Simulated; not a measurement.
# ScOs3Te2, a composed functional: a self-consistent calculation at fixed positions

Program: an electronic-structure code (development build), plane waves with its own PAW datasets. The cell is a known structure type with other elements put in, at an estimated volume. It was generated, and needn't be a real material.

## Input

Lengths are in Å, energies in eV and positions fractional. Keys for the starting density, mixing and convergence are left out.

```yaml
crystal:
  lattice:
    - [6.058888, 0.0, 0.0]
    - [-3.029444, 5.247154, 0.0]
    - [0.0, 0.0, 3.689366]
  atoms:
    - { symbol: Sc, position: [0.0, 0.0, 0.0] }
    - { symbol: Os, position: [0.5, 0.0, 0.5] }
    - { symbol: Os, position: [0.5, 0.5, 0.5] }
    - { symbol: Os, position: [0.0, 0.5, 0.5] }
    - { symbol: Te, position: [0.3333, 0.6667, 0.0] }
    - { symbol: Te, position: [0.6666, 0.3333, 0.0] }
kpoints:
  mp_grid: { grid: [2, 2, 3], shift: [0, 0, 0] }
magnetization:
  spin_polarized: false
scf:
  occupations: { method: fermi_dirac }
hamiltonian:
  pseudopotentials: { kind: paw }
  xc: { exchange: pbe, correlation: pbe, exx: { coeff: 0.194 } }
basis:
  ecutwfc: 420
```

## Result

The hybrid ran on the mesh above. Its free energy and density were then corrected to a 4×4×5 mesh, by adding the change that a PBE run showed between the two meshes.

- Free energy: -50247.4848 eV per cell, -8374.5808 eV per atom (its zero depends on the PAW datasets)
- Valence electrons: 91
- k-points at the start of the run: 6
- Spin: not polarised

Electrons near each atom are the smooth valence density's integral over a sphere (radii in Å: Sc 1.40, Os 1.40, Te 1.40). The spheres may overlap, only waves up to 11 Å⁻¹ are summed, and the values aren't ionic charges.

| Atom | Electrons |
|---|---|
| Sc 1 | 9.05 |
| Os 2 | 15.11 |
| Os 3 | 15.11 |
| Os 4 | 15.11 |
| Te 5 | 14.71 |
| Te 6 | 14.71 |

Long-wave Fourier components of the smooth valence density, as its integral over the cell times exp(-iG·r), in electrons:

| h k l | d, Å | Re | Im |
|---|---|---|---|
| 0 1 0 | 5.247 | -17.5 | 0.00 |
| 1 0 0 | 5.247 | -17.5 | 0.00 |
| 1 -1 0 | 5.247 | -17.5 | 0.00 |
| 0 0 1 | 3.689 | -3.97 | 0.00 |
| 1 1 0 | 3.029 | 15.6 | 0.01 |
| 1 -2 0 | 3.029 | 15.6 | 0.01 |
| 2 -1 0 | 3.029 | 15.6 | 0.01 |
| 0 1 1 | 3.018 | 5.91 | 0.00 |
| 0 1 -1 | 3.018 | 5.91 | 0.00 |
| 1 0 1 | 3.018 | 5.90 | 0.00 |
| 1 0 -1 | 3.018 | 5.90 | 0.00 |
| 1 -1 1 | 3.018 | 5.90 | 0.00 |
| 1 -1 -1 | 3.018 | 5.90 | 0.00 |
| 0 2 0 | 2.624 | 20.7 | 0.00 |

This state isn't known to be the ground state.
